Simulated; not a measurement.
# Si3Tm, a composed functional: a self-consistent calculation at fixed positions

Program: an electronic-structure code (development build), plane waves with its own PAW datasets. The cell is a known structure type with other elements put in, at an estimated volume. It was generated, and needn't be a real material.

## Input

Lengths are in Å, energies in eV and positions fractional. Keys for the starting density, mixing and convergence are left out.

```yaml
crystal:
  lattice:
    - [4.06436616, 0.0, 0.0]
    - [0.0, 4.06436616, 0.0]
    - [0.0, 0.0, 4.12178379]
  atoms:
    - { symbol: Si, position: [0.5, 0.5, 0.0] }
    - { symbol: Si, position: [0.0, 0.5, 0.5] }
    - { symbol: Si, position: [0.5, 0.0, 0.5] }
    - { symbol: Tm, position: [0.0, 0.0, 0.0] }
kpoints:
  mp_grid: { grid: [5, 5, 5], shift: [0.0, 0.0, 0.5] }
magnetization:
  spin_polarized: false
scf:
  occupations: { method: fermi_dirac }
  lower_state_search: "off"
hamiltonian:
  pseudopotentials: { kind: paw }
  xc: { exchange: { slater: 0.86, pbe: 0.14 }, correlation: lyp }
basis:
  ecutwfc: 420
```

## Result

- Free energy: -14439.6284 eV per cell, -3609.9071 eV per atom (its zero depends on the PAW datasets)
- Energy extrapolated to zero smearing: -14439.5157 eV per cell
- Valence electrons: 35
- k-points at the start of the run: 18
- Spin: not polarised

Electrons near each atom are the smooth valence density's integral over a sphere (radii in Å: Si 1.40, Tm 1.40). The spheres may overlap, only waves up to 11 Å⁻¹ are summed, and the values aren't ionic charges.

| Atom | Electrons |
|---|---|
| Si 1 | 3.20 |
| Si 2 | 3.20 |
| Si 3 | 3.20 |
| Tm 4 | 21.20 |

Long-wave Fourier components of the smooth valence density, as its integral over the cell times exp(-iG·r), in electrons:

| h k l | d, Å | Re | Im |
|---|---|---|---|
| 0 0 1 | 4.122 | 16.4 | 0.00 |
| 0 1 0 | 4.064 | 16.4 | 0.00 |
| 1 0 0 | 4.064 | 16.4 | 0.00 |
| 0 1 1 | 2.894 | 14.4 | 0.00 |
| 0 1 -1 | 2.894 | 14.4 | 0.00 |
| 1 0 1 | 2.894 | 14.4 | 0.00 |
| 1 0 -1 | 2.894 | 14.4 | 0.00 |
| 1 1 0 | 2.874 | 14.4 | 0.00 |
| 1 -1 0 | 2.874 | 14.4 | 0.00 |
| 1 1 1 | 2.357 | 14.4 | 0.00 |
| 1 1 -1 | 2.357 | 14.4 | 0.00 |
| 1 -1 1 | 2.357 | 14.4 | 0.00 |
| 1 -1 -1 | 2.357 | 14.4 | 0.00 |
| 0 0 2 | 2.061 | 12.1 | 0.00 |

This state isn't known to be the ground state.
